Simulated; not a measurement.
# Zn2Se2, r2SCAN: a self-consistent calculation at fixed positions

Program: an electronic-structure code (development build), plane waves with its own PAW datasets. The cell is a known structure type with other elements put in, then strained and with its atoms displaced. It was generated, and needn't be a real material.

## Input

Lengths are in Å, energies in eV and positions fractional. Keys for the starting density, mixing and convergence are left out.

```yaml
crystal:
  lattice:
    - [2.078587, 3.589061, -0.002222]
    - [-2.073138, 3.585915, 0.003016]
    - [-0.008494, 0.000743, 6.742776]
  atoms:
    - { symbol: Zn, position: [0.409372, 0.282493, 0.001761] }
    - { symbol: Zn, position: [0.621912, 0.699737, 0.434111] }
    - { symbol: Se, position: [0.426236, 0.228744, 0.391072] }
    - { symbol: Se, position: [0.577087, 0.706154, 0.865293] }
kpoints:
  mp_grid: { grid: [5, 5, 3], shift: [0.0, 0.0, 0.0] }
magnetization:
  spin_polarized: false
scf:
  occupations: { method: fermi_dirac, width: 0.1086 }
  lower_state_search: "off"
hamiltonian:
  pseudopotentials: { kind: paw }
  xc: r2scan
basis:
  ecutwfc: 500
```

## Result

- Free energy: -17608.5266 eV per cell, -4402.1316 eV per atom (its zero depends on the PAW datasets)
- Energy extrapolated to zero smearing: -17608.5261 eV per cell
- Valence electrons: 56
- k-points at the start of the run: 38
- Spin: not polarised

Electrons near each atom are the smooth valence density's integral over a sphere (radii in Å: Zn 1.40, Se 1.40). The spheres may overlap, only waves up to 11 Å⁻¹ are summed, and the values aren't ionic charges.

| Atom | Electrons |
|---|---|
| Zn 1 | 11.22 |
| Zn 2 | 11.65 |
| Se 3 | 15.51 |
| Se 4 | 15.11 |

Long-wave Fourier components of the smooth valence density, as its integral over the cell times exp(-iG·r), in electrons:

| h k l | d, Å | Re | Im |
|---|---|---|---|
| 0 0 1 | 6.743 | -0.63 | -2.71 |
| 1 0 0 | 3.596 | -35.8 | 1.60 |
| 0 1 0 | 3.591 | -6.30 | -0.63 |
| 1 1 0 | 3.587 | -16.6 | -1.52 |
| 0 0 2 | 3.371 | 15.8 | 29.4 |
| 1 0 -1 | 3.176 | 4.37 | -4.25 |
| 0 1 1 | 3.173 | -14.6 | -2.22 |
| 1 0 1 | 3.170 | -5.12 | -1.16 |
| 1 1 1 | 3.167 | 14.9 | 4.40 |
| 1 1 -1 | 3.167 | -7.44 | -3.29 |
| 0 1 -1 | 3.167 | 9.51 | 2.18 |
| 1 0 -2 | 2.462 | -6.55 | 18.5 |
| 0 1 2 | 2.461 | -7.71 | -8.40 |
| 1 1 2 | 2.457 | 0.89 | -4.39 |

This state isn't known to be the ground state.
